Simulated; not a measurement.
# Rh2Ce, PBE: a self-consistent calculation at fixed positions

Program: an electronic-structure code (development build), plane waves with its own PAW datasets. The cell is a crystal's, with a point defect. It was generated, and needn't be a real material.

## Input

Lengths are in Å, energies in eV and positions fractional. Keys for the starting density, mixing and convergence are left out.

```yaml
crystal:
  lattice:
    - [4.178983, 0.076081, -0.09497]
    - [0.076081, 4.015882, -0.091042]
    - [-0.09497, -0.091042, 4.00896]
  atoms:
    - { symbol: Rh, position: [0.994243, 0.507034, 0.511086] }
    - { symbol: Rh, position: [0.493424, 0.491226, 0.994798] }
    - { symbol: Ce, position: [0.006926, 0.010738, 0.012543] }
kpoints:
  mp_grid: { grid: [4, 5, 5], shift: [0.5, 0.5, 0.5] }
magnetization:
  spin_polarized: false
scf:
  occupations: { method: fermi_dirac }
  lower_state_search: "off"
hamiltonian:
  pseudopotentials: { kind: paw }
  xc: pbe
basis:
  ecutwfc: 420
```

## Result

- Free energy: -19382.4471 eV per cell, -6460.8157 eV per atom (its zero depends on the PAW datasets)
- Energy extrapolated to zero smearing: -19382.4009 eV per cell
- Valence electrons: 46
- k-points at the start of the run: 50
- Spin: not polarised

Electrons near each atom are the smooth valence density's integral over a sphere (radii in Å: Rh 1.40, Ce 1.40). The spheres may overlap, only waves up to 11 Å⁻¹ are summed, and the values aren't ionic charges.

| Atom | Electrons |
|---|---|
| Rh 1 | 16.23 |
| Rh 2 | 16.17 |
| Ce 3 | 9.51 |

Long-wave Fourier components of the smooth valence density, as its integral over the cell times exp(-iG·r), in electrons:

| h k l | d, Å | Re | Im |
|---|---|---|---|
| 1 0 0 | 4.173 | 6.99 | -0.38 |
| 0 1 0 | 4.011 | -19.3 | -0.61 |
| 0 0 1 | 4.003 | 6.71 | 0.80 |
| 1 0 -1 | 2.956 | -16.6 | -1.06 |
| 1 1 0 | 2.945 | 4.28 | 0.62 |
| 0 1 -1 | 2.898 | 4.24 | 0.06 |
| 1 -1 0 | 2.842 | 4.09 | -0.85 |
| 1 0 1 | 2.826 | -16.1 | -0.92 |
| 0 1 1 | 2.773 | 3.80 | -2.59 |
| 1 1 -1 | 2.448 | 20.5 | 1.01 |
| 1 -1 1 | 2.318 | 19.0 | 0.09 |
| 1 -1 -1 | 2.317 | 18.8 | 1.10 |
| 1 1 1 | 2.303 | 18.7 | -0.05 |
| 2 0 0 | 2.087 | 16.1 | 0.95 |

This state isn't known to be the ground state.
